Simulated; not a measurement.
# Se8Sc4Mn2, PBE: a self-consistent calculation at fixed positions

Program: an electronic-structure code (development build), plane waves with its own PAW datasets. The cell is a known structure type with other elements put in, at an estimated volume. It was generated, and needn't be a real material.

## Input

Lengths are in Å, energies in eV and positions fractional. Keys for the starting density, mixing and convergence are left out.

```yaml
crystal:
  lattice:
    - [0.0, 5.53018, 5.53018]
    - [5.53018, 0.0, 5.53018]
    - [5.53018, 5.53018, 0.0]
  atoms:
    - { symbol: Se, position: [0.25737, 0.25737, 0.25737] }
    - { symbol: Se, position: [0.27211, 0.74263, 0.74263] }
    - { symbol: Se, position: [0.25737, 0.25737, 0.72789] }
    - { symbol: Se, position: [0.74263, 0.27211, 0.74263] }
    - { symbol: Se, position: [0.72789, 0.25737, 0.25737] }
    - { symbol: Se, position: [0.74263, 0.74263, 0.74263] }
    - { symbol: Se, position: [0.25737, 0.72789, 0.25737] }
    - { symbol: Se, position: [0.74263, 0.74263, 0.27211] }
    - { symbol: Sc, position: [0.5, 0.5, 0.5] }
    - { symbol: Sc, position: [0.0, 0.5, 0.5] }
    - { symbol: Sc, position: [0.5, 0.5, 0.0] }
    - { symbol: Sc, position: [0.5, 0.0, 0.5] }
    - { symbol: Mn, position: [0.125, 0.125, 0.125] }
    - { symbol: Mn, position: [0.875, 0.875, 0.875] }
kpoints:
  mp_grid: { grid: [3, 3, 3], shift: [0.0, 0.0, 0.0] }
magnetization:
  spin_polarized: false
scf:
  occupations: { method: fermi_dirac }
  lower_state_search: "off"
hamiltonian:
  pseudopotentials: { kind: paw }
  xc: pbe
total_charge: 1
basis:
  ecutwfc: 420
```

## Result

- Free energy: -60115.1491 eV per cell, -4293.9392 eV per atom (its zero depends on the PAW datasets)
- Energy extrapolated to zero smearing: -60114.7811 eV per cell
- Valence electrons: 201
- k-points at the start of the run: 4
- Spin: not polarised

Electrons near each atom are the smooth valence density's integral over a sphere (radii in Å: Se 1.40, Sc 1.40, Mn 1.40). The spheres may overlap, only waves up to 11 Å⁻¹ are summed, and the values aren't ionic charges.

| Atom | Electrons |
|---|---|
| Se 1 | 15.09 |
| Se 2 | 15.09 |
| Se 3 | 15.09 |
| Se 4 | 15.09 |
| Se 5 | 15.09 |
| Se 6 | 15.09 |
| Se 7 | 15.09 |
| Se 8 | 15.09 |
| Sc 9 | 9.53 |
| Sc 10 | 9.53 |
| Sc 11 | 9.53 |
| Sc 12 | 9.53 |
| Mn 13 | 14.07 |
| Mn 14 | 14.07 |

Long-wave Fourier components of the smooth valence density, as its integral over the cell times exp(-iG·r), in electrons:

| h k l | d, Å | Re | Im |
|---|---|---|---|
| 0 1 0 | 6.386 | -7.60 | 0.00 |
| 1 0 0 | 6.386 | -7.60 | 0.00 |
| 0 0 1 | 6.386 | -7.60 | 0.00 |
| 1 1 1 | 6.386 | 7.60 | 0.00 |
| 1 -1 0 | 3.910 | 24.3 | 0.00 |
| 0 1 -1 | 3.910 | 24.3 | 0.00 |
| 1 0 -1 | 3.910 | 24.3 | 0.00 |
| 1 2 1 | 3.910 | -24.3 | 0.00 |
| 2 1 1 | 3.910 | -24.3 | 0.00 |
| 1 1 2 | 3.910 | -24.3 | 0.00 |
| 0 2 1 | 3.335 | -26.9 | 0.00 |
| 1 2 0 | 3.335 | -26.9 | 0.00 |
| 2 0 1 | 3.335 | -26.9 | 0.00 |
| 2 1 0 | 3.335 | -26.9 | 0.00 |

This state isn't known to be the ground state.
